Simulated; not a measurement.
# KRh4O8, PBE: a self-consistent calculation at fixed positions

Program: an electronic-structure code (development build), plane waves with its own PAW datasets. The cell is a known structure type with other elements put in, then strained and with its atoms displaced. It was generated, and needn't be a real material.

## Input

Lengths are in Å, energies in eV and positions fractional. Keys for the starting density, mixing and convergence are left out.

```yaml
crystal:
  lattice:
    - [0.060049, 0.042375, 3.119198]
    - [5.004419, -4.972552, 1.587795]
    - [4.998434, 5.026617, -1.396201]
  atoms:
    - { symbol: K, position: [0.493176, 0.005396, 0.000186] }
    - { symbol: Rh, position: [0.157486, 0.189419, 0.511501] }
    - { symbol: Rh, position: [0.348818, 0.477601, 0.186284] }
    - { symbol: Rh, position: [0.83728, 0.818991, 0.480525] }
    - { symbol: Rh, position: [0.649559, 0.512031, 0.811448] }
    - { symbol: O, position: [0.509412, 0.296543, 0.382374] }
    - { symbol: O, position: [0.847942, 0.62265, 0.299035] }
    - { symbol: O, position: [0.4676, 0.701424, 0.611815] }
    - { symbol: O, position: [0.144675, 0.384623, 0.702573] }
    - { symbol: O, position: [0.76383, 0.065345, 0.645634] }
    - { symbol: O, position: [0.854754, 0.354701, 0.052099] }
    - { symbol: O, position: [0.204752, 0.947239, 0.35497] }
    - { symbol: O, position: [0.168938, 0.63377, 0.9396] }
kpoints:
  mp_grid: { grid: [6, 3, 3], shift: [0.0, 0.5, 0.0] }
magnetization:
  spin_polarized: false
scf:
  occupations: { method: fermi_dirac }
  lower_state_search: "off"
hamiltonian:
  pseudopotentials: { kind: paw }
  xc: pbe
basis:
  ecutwfc: 420
```

## Result

- Free energy: -31680.8058 eV per cell, -2436.9851 eV per atom (its zero depends on the PAW datasets)
- Energy extrapolated to zero smearing: -31680.6606 eV per cell
- Valence electrons: 125
- k-points at the start of the run: 28
- Spin: not polarised

Electrons near each atom are the smooth valence density's integral over a sphere (radii in Å: K 1.40, Rh 1.40, O 0.95). The spheres may overlap, only waves up to 11 Å⁻¹ are summed, and the values aren't ionic charges.

| Atom | Electrons |
|---|---|
| K 1 | 7.82 |
| Rh 2 | 16.97 |
| Rh 3 | 16.82 |
| Rh 4 | 16.88 |
| Rh 5 | 16.98 |
| O 6 | 5.76 |
| O 7 | 5.70 |
| O 8 | 5.68 |
| O 9 | 5.74 |
| O 10 | 5.64 |
| O 11 | 5.66 |
| O 12 | 5.67 |
| O 13 | 5.68 |

Long-wave Fourier components of the smooth valence density, as its integral over the cell times exp(-iG·r), in electrons:

| h k l | d, Å | Re | Im |
|---|---|---|---|
| 0 0 1 | 7.119 | -19.2 | -0.53 |
| 0 1 0 | 7.048 | -18.9 | -2.08 |
| 0 1 -1 | 5.019 | -22.8 | 0.52 |
| 0 1 1 | 4.998 | -22.5 | -1.59 |
| 0 0 2 | 3.560 | 10.4 | 1.41 |
| 0 2 0 | 3.524 | 10.6 | 1.13 |
| 0 1 -2 | 3.183 | 36.0 | -0.69 |
| 0 1 2 | 3.172 | 19.4 | 0.29 |
| 0 2 -1 | 3.164 | 19.5 | -1.04 |
| 0 2 1 | 3.153 | 36.6 | 0.87 |
| 1 1 0 | 3.008 | -4.26 | 0.93 |
| 1 0 0 | 2.999 | -3.04 | -0.79 |
| 1 1 -1 | 2.954 | -3.22 | -1.40 |
| 1 0 -1 | 2.944 | -1.50 | 0.33 |

This state isn't known to be the ground state.
